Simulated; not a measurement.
# Ba5Cd2Sb4O2, PBE: a self-consistent calculation at fixed positions

Program: an electronic-structure code (development build), plane waves with its own PAW datasets. The cell is strained, with displaced atoms. It was generated, and needn't be a real material.

## Input

Lengths are in Å, energies in eV and positions fractional. Keys for the starting density, mixing and convergence are left out.

```yaml
crystal:
  lattice:
    - [-0.003034, 5.035223, 0.020309]
    - [8.759939, -2.522921, -0.099887]
    - [-0.258242, 2.480667, -9.139698]
  atoms:
    - { symbol: Ba, position: [0.010729, 0.31676, 0.323592] }
    - { symbol: Ba, position: [0.024394, 0.659931, 0.686938] }
    - { symbol: Ba, position: [0.288859, 0.97281, 0.355582] }
    - { symbol: Ba, position: [0.652806, 0.030946, 0.655816] }
    - { symbol: Ba, position: [0.978784, 0.9983, 0.02844] }
    - { symbol: Cd, position: [0.29694, 0.409091, 0.902639] }
    - { symbol: Cd, position: [0.717554, 0.603177, 0.148778] }
    - { symbol: Sb, position: [0.397819, 0.738556, 0.974864] }
    - { symbol: Sb, position: [0.606973, 0.276658, 0.003123] }
    - { symbol: Sb, position: [0.349808, 0.329433, 0.565939] }
    - { symbol: Sb, position: [0.659916, 0.684584, 0.411602] }
    - { symbol: O, position: [0.115792, 0.9504, 0.707804] }
    - { symbol: O, position: [0.90039, 0.043028, 0.293098] }
kpoints:
  mp_grid: { grid: [4, 2, 2], shift: [0.0, 0.5, 0.0] }
magnetization:
  spin_polarized: false
scf:
  occupations: { method: fermi_dirac }
  lower_state_search: "off"
hamiltonian:
  pseudopotentials: { kind: paw }
  xc: pbe
basis:
  ecutwfc: 420
```

## Result

- Free energy: -73339.8445 eV per cell, -5641.5265 eV per atom (its zero depends on the PAW datasets)
- Energy extrapolated to zero smearing: -73339.8310 eV per cell
- Valence electrons: 162
- k-points at the start of the run: 8
- Spin: not polarised

Electrons near each atom are the smooth valence density's integral over a sphere (radii in Å: Ba 1.40, Cd 1.40, Sb 1.40, O 0.95). The spheres may overlap, only waves up to 11 Å⁻¹ are summed, and the values aren't ionic charges.

| Atom | Electrons |
|---|---|
| Ba 1 | 7.44 |
| Ba 2 | 7.38 |
| Ba 3 | 7.41 |
| Ba 4 | 7.39 |
| Ba 5 | 7.43 |
| Cd 6 | 18.73 |
| Cd 7 | 18.76 |
| Sb 8 | 13.13 |
| Sb 9 | 13.18 |
| Sb 10 | 13.09 |
| Sb 11 | 13.18 |
| O 12 | 5.54 |
| O 13 | 5.63 |

Long-wave Fourier components of the smooth valence density, as its integral over the cell times exp(-iG·r), in electrons:

| h k l | d, Å | Re | Im |
|---|---|---|---|
| 0 0 1 | 9.152 | 18.0 | -5.07 |
| 0 1 0 | 8.758 | -18.0 | 1.43 |
| 0 1 -1 | 6.384 | -25.2 | -1.42 |
| 0 1 1 | 6.272 | -5.01 | 0.46 |
| 1 0 0 | 4.691 | -18.5 | -0.92 |
| 1 -1 0 | 4.683 | 35.9 | -0.22 |
| 1 -1 1 | 4.677 | -9.00 | -7.56 |
| 1 0 1 | 4.662 | 19.7 | -4.21 |
| 0 0 2 | 4.576 | 21.5 | 3.54 |
| 0 2 0 | 4.379 | -6.00 | 1.90 |
| 0 1 -2 | 4.086 | -16.5 | -6.44 |
| 0 1 2 | 4.026 | -8.73 | -10.3 |
| 0 2 -1 | 3.978 | 21.0 | 2.75 |
| 0 2 1 | 3.923 | -24.6 | 3.73 |

This state isn't known to be the ground state.
